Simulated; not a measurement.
# GeSeC3BH5, a composed functional: a self-consistent calculation at fixed positions

Program: an electronic-structure code (development build), plane waves with its own PAW datasets. The system is an isolated atom, molecule or cluster in a periodic box.

## Input

Lengths are in Å, energies in eV and positions fractional. Keys for the starting density, mixing and convergence are left out.

```yaml
crystal:
  lattice:
    - [14.315455, 0.0, 0.0]
    - [0.0, 13.747021, 0.0]
    - [0.0, 0.0, 15.387677]
  atoms:
    - { symbol: Ge, position: [0.506639795, 0.60042676, 0.614678699] }
    - { symbol: Se, position: [0.361864795, 0.556248841, 0.548683858] }
    - { symbol: C, position: [0.412967756, 0.493574741, 0.449126862] }
    - { symbol: C, position: [0.387006025, 0.514730505, 0.366992645] }
    - { symbol: B, position: [0.495326541, 0.412927712, 0.460272077] }
    - { symbol: C, position: [0.600836088, 0.633744671, 0.661076174] }
    - { symbol: H, position: [0.416711715, 0.477810106, 0.313000072] }
    - { symbol: H, position: [0.336443662, 0.569286011, 0.360279029] }
    - { symbol: H, position: [0.507489883, 0.350355461, 0.404763633] }
    - { symbol: H, position: [0.539395362, 0.414710949, 0.520470384] }
    - { symbol: H, position: [0.663556338, 0.649644539, 0.686999928] }
kpoints:
  mp_grid: { grid: [1, 1, 1], shift: [0.0, 0.0, 0.0] }
magnetization:
  spin_polarized: false
scf:
  occupations: { method: fixed }
  lower_state_search: "off"
hamiltonian:
  pseudopotentials: { kind: paw }
  xc: { exchange: r2scan, correlation: pbesol }
basis:
  ecutwfc: 500
```

## Result

- Free energy: -10780.7863 eV per cell, -980.0715 eV per atom (its zero depends on the PAW datasets)
- Valence electrons: 50
- k-points at the start of the run: 1
- Spin: not polarised

Electrons near each atom are the smooth valence density's integral over a sphere (radii in Å: Ge 1.40, Se 1.40, C 1.06, B 1.15, H 0.66). The spheres may overlap, only waves up to 11 Å⁻¹ are summed, and the values aren't ionic charges.

| Atom | Electrons |
|---|---|
| Ge 1 | 13.57 |
| Se 2 | 15.14 |
| C 3 | 4.38 |
| C 4 | 4.61 |
| B 5 | 3.25 |
| C 6 | 4.18 |
| H 7 | 0.90 |
| H 8 | 0.94 |
| H 9 | 0.78 |
| H 10 | 0.87 |
| H 11 | 0.94 |

Long-wave Fourier components of the smooth valence density, as its integral over the cell times exp(-iG·r), in electrons:

| h k l | d, Å | Re | Im |
|---|---|---|---|
| 0 0 1 | 15.388 | -39.7 | 11.3 |
| 1 0 0 | 14.316 | -40.0 | -13.8 |
| 0 1 0 | 13.747 | -42.3 | 14.9 |
| 1 0 1 | 10.481 | 28.4 | 3.55 |
| 1 0 -1 | 10.481 | 34.7 | 22.9 |
| 0 1 1 | 10.252 | 23.8 | -18.6 |
| 0 1 -1 | 10.252 | 44.4 | -2.69 |
| 1 1 0 | 9.915 | 35.4 | 2.25 |
| 1 -1 0 | 9.915 | 31.7 | 25.5 |
| 1 1 1 | 8.335 | -18.4 | 0.79 |
| 1 1 -1 | 8.335 | -40.7 | -10.3 |
| 1 -1 1 | 8.335 | -30.8 | -12.7 |
| 1 -1 -1 | 8.335 | -17.2 | -29.2 |
| 0 0 2 | 7.694 | 16.9 | -16.2 |

This state isn't known to be the ground state.
